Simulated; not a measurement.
# Tb2Si4Ag4, r2SCAN +U: a self-consistent calculation at fixed positions

Program: an electronic-structure code (development build), plane waves with its own PAW datasets. The cell matches entry 1509718 of the Crystallography Open Database, at 1.044 times its volume per atom.

## Input

Lengths are in Å, energies in eV and positions fractional. Keys for the starting density, mixing and convergence are left out.

```yaml
crystal:
  lattice:
    - [0.0, 0.0, 10.87643549]
    - [4.18920588, 0.0, 0.0]
    - [0.0, 4.18920588, 0.0]
  atoms:
    - { symbol: Tb, position: [0.0, 0.0, 0.0], spin: 6.0 }
    - { symbol: Tb, position: [0.5, 0.5, 0.5], spin: 6.0 }
    - { symbol: Si, position: [0.3963, 0.0, 0.0], spin: 0.0 }
    - { symbol: Si, position: [0.8963, 0.5, 0.5], spin: 0.0 }
    - { symbol: Si, position: [0.1037, 0.5, 0.5], spin: 0.0 }
    - { symbol: Si, position: [0.6037, 0.0, 0.0], spin: 0.0 }
    - { symbol: Ag, position: [0.25, 0.0, 0.5], spin: 0.0 }
    - { symbol: Ag, position: [0.75, 0.5, 0.0], spin: 0.0 }
    - { symbol: Ag, position: [0.25, 0.5, 0.0], spin: 0.0 }
    - { symbol: Ag, position: [0.75, 0.0, 0.5], spin: 0.0 }
kpoints:
  mp_grid: { grid: [2, 4, 4], shift: [0.0, 0.5, 0.5] }
magnetization:
  spin_polarized: true
scf:
  occupations: { method: fermi_dirac, width: 0.0259 }
hamiltonian:
  pseudopotentials: { kind: paw }
  xc: r2scan
  hubbard:
    projectors: all-electron-ortho-atomic
    sites: [{ species: Tb, l: f, u_eff: 4.53 }]
basis:
  ecutwfc: 500
```

## Result

- Free energy: -52889.5371 eV per cell, -5288.9537 eV per atom (its zero depends on the PAW datasets)
- Energy extrapolated to zero smearing: -52889.5313 eV per cell
- Valence electrons: 130
- k-points at the start of the run: 16 (the crystal's symmetry wasn't imposed)
- Spin: collinear
- Total spin moment of the cell: about 12.5 μB

Electrons near each atom are the smooth valence density's integral over a sphere (radii in Å: Tb 1.40, Si 1.40, Ag 1.40). The spheres may overlap, only waves up to 11 Å⁻¹ are summed, and the values aren't ionic charges. The spin moments are the program's own, from other spheres that don't overlap.

| Atom | Electrons | Spin moment, μB |
|---|---|---|
| Tb 1 | 16.60 | 6.15 |
| Tb 2 | 16.60 | 6.15 |
| Si 3 | 3.50 | -0.01 |
| Si 4 | 3.50 | -0.01 |
| Si 5 | 3.50 | -0.01 |
| Si 6 | 3.50 | -0.01 |
| Ag 7 | 18.22 | 0.00 |
| Ag 8 | 18.22 | 0.00 |
| Ag 9 | 18.22 | 0.00 |
| Ag 10 | 18.22 | 0.00 |

Long-wave Fourier components of the smooth valence density, as its integral over the cell times exp(-iG·r), in electrons:

| h k l | d, Å | Re | Im |
|---|---|---|---|
| 2 0 0 | 5.438 | -31.9 | 0.00 |
| 1 0 1 | 3.909 | 21.1 | 0.00 |
| 1 0 -1 | 3.909 | 21.1 | 0.00 |
| 1 1 0 | 3.909 | 21.1 | 0.00 |
| 1 -1 0 | 3.909 | 21.1 | 0.00 |
| 0 1 1 | 2.962 | -23.5 | 0.00 |
| 0 1 -1 | 2.962 | -23.5 | 0.00 |
| 3 0 1 | 2.741 | 22.3 | 0.00 |
| 3 0 -1 | 2.741 | 22.3 | 0.00 |
| 3 1 0 | 2.741 | 22.3 | 0.00 |
| 3 -1 0 | 2.741 | 22.3 | 0.00 |
| 4 0 0 | 2.719 | 65.2 | 0.00 |
| 2 1 1 | 2.601 | 65.9 | 0.00 |
| 2 1 -1 | 2.601 | 65.9 | 0.00 |

This state isn't known to be the ground state. An open f shell has many self-consistent states, and a run often ends in a higher one.
